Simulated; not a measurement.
# CaSe, PBE: a self-consistent calculation at fixed positions

Program: an electronic-structure code (development build), plane waves with its own PAW datasets. The cell is a known structure type with other elements put in, at an estimated volume. It was generated, and needn't be a real material.

## Input

Lengths are in Å, energies in eV and positions fractional. Keys for the starting density, mixing and convergence are left out.

```yaml
crystal:
  lattice:
    - [0.0, 3.049474, 3.049474]
    - [3.049474, 0.0, 3.049474]
    - [3.049474, 3.049474, 0.0]
  atoms:
    - { symbol: Ca, position: [0.0, 0.0, 0.0] }
    - { symbol: Se, position: [0.5, 0.5, 0.5] }
kpoints:
  mp_grid: { grid: [5, 5, 5], shift: [0.0, 0.0, 0.0] }
magnetization:
  spin_polarized: false
scf:
  occupations: { method: fermi_dirac }
  lower_state_search: "off"
hamiltonian:
  pseudopotentials: { kind: paw }
  xc: pbe
basis:
  ecutwfc: 420
```

## Result

- Free energy: -7289.9633 eV per cell, -3644.9817 eV per atom (its zero depends on the PAW datasets)
- Energy extrapolated to zero smearing: -7289.9633 eV per cell
- Valence electrons: 26
- k-points at the start of the run: 10
- Spin: not polarised

Electrons near each atom are the smooth valence density's integral over a sphere (radii in Å: Ca 1.40, Se 1.40). The spheres may overlap, only waves up to 11 Å⁻¹ are summed, and the values aren't ionic charges.

| Atom | Electrons |
|---|---|
| Ca 1 | 8.35 |
| Se 2 | 15.05 |

Long-wave Fourier components of the smooth valence density, as its integral over the cell times exp(-iG·r), in electrons:

| h k l | d, Å | Re | Im |
|---|---|---|---|
| 0 1 0 | 3.521 | -5.76 | 0.00 |
| 1 0 0 | 3.521 | -5.76 | 0.00 |
| 0 0 1 | 3.521 | -5.76 | 0.00 |
| 1 1 1 | 3.521 | -5.76 | 0.00 |
| 0 1 1 | 3.050 | 16.7 | 0.00 |
| 1 0 1 | 3.050 | 16.7 | 0.00 |
| 1 1 0 | 3.050 | 16.7 | 0.00 |
| 0 1 -1 | 2.156 | 12.3 | 0.00 |
| 1 0 -1 | 2.156 | 12.3 | 0.00 |
| 1 1 2 | 2.156 | 12.3 | 0.00 |
| 1 2 1 | 2.156 | 12.3 | 0.00 |
| 1 -1 0 | 2.156 | 12.3 | 0.00 |
| 2 1 1 | 2.156 | 12.3 | 0.00 |
| 0 2 1 | 1.839 | -3.91 | 0.00 |

This state isn't known to be the ground state.
